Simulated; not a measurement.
# Gd4Bi4, PBE: a self-consistent calculation at fixed positions

Program: an electronic-structure code (development build), plane waves with its own PAW datasets. The cell is a known structure type with other elements put in, at an estimated volume. It was generated, and needn't be a real material.

## Input

Lengths are in Å, energies in eV and positions fractional. Keys for the starting density, mixing and convergence are left out.

```yaml
crystal:
  lattice:
    - [8.843579, 0.0, 0.0]
    - [0.0, 4.279258, 0.0]
    - [0.0, 0.0, 6.381175]
  atoms:
    - { symbol: Gd, position: [0.1791, 0.25, 0.3857] }
    - { symbol: Gd, position: [0.3209, 0.75, 0.8857] }
    - { symbol: Gd, position: [0.6791, 0.25, 0.1143] }
    - { symbol: Gd, position: [0.8209, 0.75, 0.6143] }
    - { symbol: Bi, position: [0.5371, 0.25, 0.6269] }
    - { symbol: Bi, position: [0.9629, 0.75, 0.1269] }
    - { symbol: Bi, position: [0.0371, 0.25, 0.8731] }
    - { symbol: Bi, position: [0.4629, 0.75, 0.3731] }
kpoints:
  mp_grid: { grid: [2, 4, 3], shift: [0.0, 0.5, 0.5] }
magnetization:
  spin_polarized: false
scf:
  occupations: { method: fermi_dirac }
  lower_state_search: "off"
hamiltonian:
  pseudopotentials: { kind: paw }
  xc: pbe
basis:
  ecutwfc: 420
```

## Result

- Free energy: -86889.8862 eV per cell, -10861.2358 eV per atom (its zero depends on the PAW datasets)
- Energy extrapolated to zero smearing: -86888.1415 eV per cell
- Valence electrons: 132
- k-points at the start of the run: 8
- Spin: not polarised

Electrons near each atom are the smooth valence density's integral over a sphere (radii in Å: Gd 1.40, Bi 1.40). The spheres may overlap, only waves up to 11 Å⁻¹ are summed, and the values aren't ionic charges.

| Atom | Electrons |
|---|---|
| Gd 1 | 15.84 |
| Gd 2 | 15.84 |
| Gd 3 | 15.84 |
| Gd 4 | 15.84 |
| Bi 5 | 13.10 |
| Bi 6 | 13.10 |
| Bi 7 | 13.10 |
| Bi 8 | 13.10 |

Long-wave Fourier components of the smooth valence density, as its integral over the cell times exp(-iG·r), in electrons:

| h k l | d, Å | Re | Im |
|---|---|---|---|
| 1 0 1 | 5.175 | 13.1 | 0.00 |
| 1 0 -1 | 5.175 | 13.1 | 0.00 |
| 2 0 0 | 4.422 | 4.68 | 0.00 |
| 2 0 1 | 3.635 | -12.6 | 0.00 |
| 2 0 -1 | 3.635 | 12.6 | 0.00 |
| 0 1 1 | 3.554 | -4.84 | 0.00 |
| 0 1 -1 | 3.554 | 4.84 | 0.00 |
| 1 1 1 | 3.298 | 25.1 | 0.00 |
| 1 1 -1 | 3.298 | 25.1 | 0.00 |
| 1 -1 1 | 3.298 | -25.1 | 0.00 |
| 1 -1 -1 | 3.298 | -25.1 | 0.00 |
| 0 0 2 | 3.191 | 4.92 | 0.00 |
| 2 1 0 | 3.075 | -47.9 | 0.00 |
| 2 -1 0 | 3.075 | 47.9 | 0.00 |

This state isn't known to be the ground state.
